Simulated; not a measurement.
# Pt2In4, PBEsol: a self-consistent calculation at fixed positions

Program: an electronic-structure code (development build), plane waves with its own PAW datasets. The cell is disordered. It was generated, and needn't be a real material.

## Input

Lengths are in Å, energies in eV and positions fractional. Keys for the starting density, mixing and convergence are left out.

```yaml
crystal:
  lattice:
    - [4.419796, 0.039974, 0.184424]
    - [-1.054147, 5.747491, 0.471449]
    - [0.434779, 0.930913, 5.212568]
  atoms:
    - { symbol: Pt, position: [0.384576, 0.793254, 0.329265] }
    - { symbol: Pt, position: [0.207903, 0.794568, 0.847419] }
    - { symbol: In, position: [0.320913, 0.288346, 0.549756] }
    - { symbol: In, position: [0.675633, 0.544493, 0.795474] }
    - { symbol: In, position: [0.89674, 0.434116, 0.26487] }
    - { symbol: In, position: [0.757224, 0.0529, 0.765227] }
kpoints:
  mp_grid: { grid: [4, 3, 4], shift: [0.0, 0.0, 0.5] }
magnetization:
  spin_polarized: false
scf:
  occupations: { method: fermi_dirac }
  lower_state_search: "off"
hamiltonian:
  pseudopotentials: { kind: paw }
  xc: pbesol
basis:
  ecutwfc: 420
```

## Result

- Free energy: -46867.6395 eV per cell, -7811.2732 eV per atom (its zero depends on the PAW datasets)
- Energy extrapolated to zero smearing: -46867.5993 eV per cell
- Valence electrons: 88
- k-points at the start of the run: 24
- Spin: not polarised

Electrons near each atom are the smooth valence density's integral over a sphere (radii in Å: Pt 1.40, In 1.40). The spheres may overlap, only waves up to 11 Å⁻¹ are summed, and the values aren't ionic charges.

| Atom | Electrons |
|---|---|
| Pt 1 | 16.81 |
| Pt 2 | 17.15 |
| In 3 | 11.78 |
| In 4 | 11.67 |
| In 5 | 11.66 |
| In 6 | 11.72 |

Long-wave Fourier components of the smooth valence density, as its integral over the cell times exp(-iG·r), in electrons:

| h k l | d, Å | Re | Im |
|---|---|---|---|
| 0 1 0 | 5.577 | -4.20 | 14.4 |
| 0 0 1 | 5.087 | -5.53 | 12.3 |
| 0 1 1 | 4.373 | 2.21 | 19.3 |
| 1 0 0 | 4.297 | -7.15 | -7.38 |
| 1 -1 0 | 3.799 | -18.4 | -1.61 |
| 1 0 1 | 3.600 | 2.41 | 6.57 |
| 0 1 -1 | 3.346 | 1.05 | 2.50 |
| 1 1 0 | 3.111 | 10.8 | -12.5 |
| 1 -1 -1 | 3.085 | -13.0 | -18.5 |
| 1 1 1 | 3.045 | -5.95 | 9.98 |
| 1 0 -1 | 3.037 | 12.3 | 6.57 |
| 1 -1 1 | 3.004 | 0.57 | 7.36 |
| 0 2 0 | 2.788 | -7.18 | 10.9 |
| 0 2 1 | 2.771 | 19.1 | 0.68 |

This state isn't known to be the ground state.
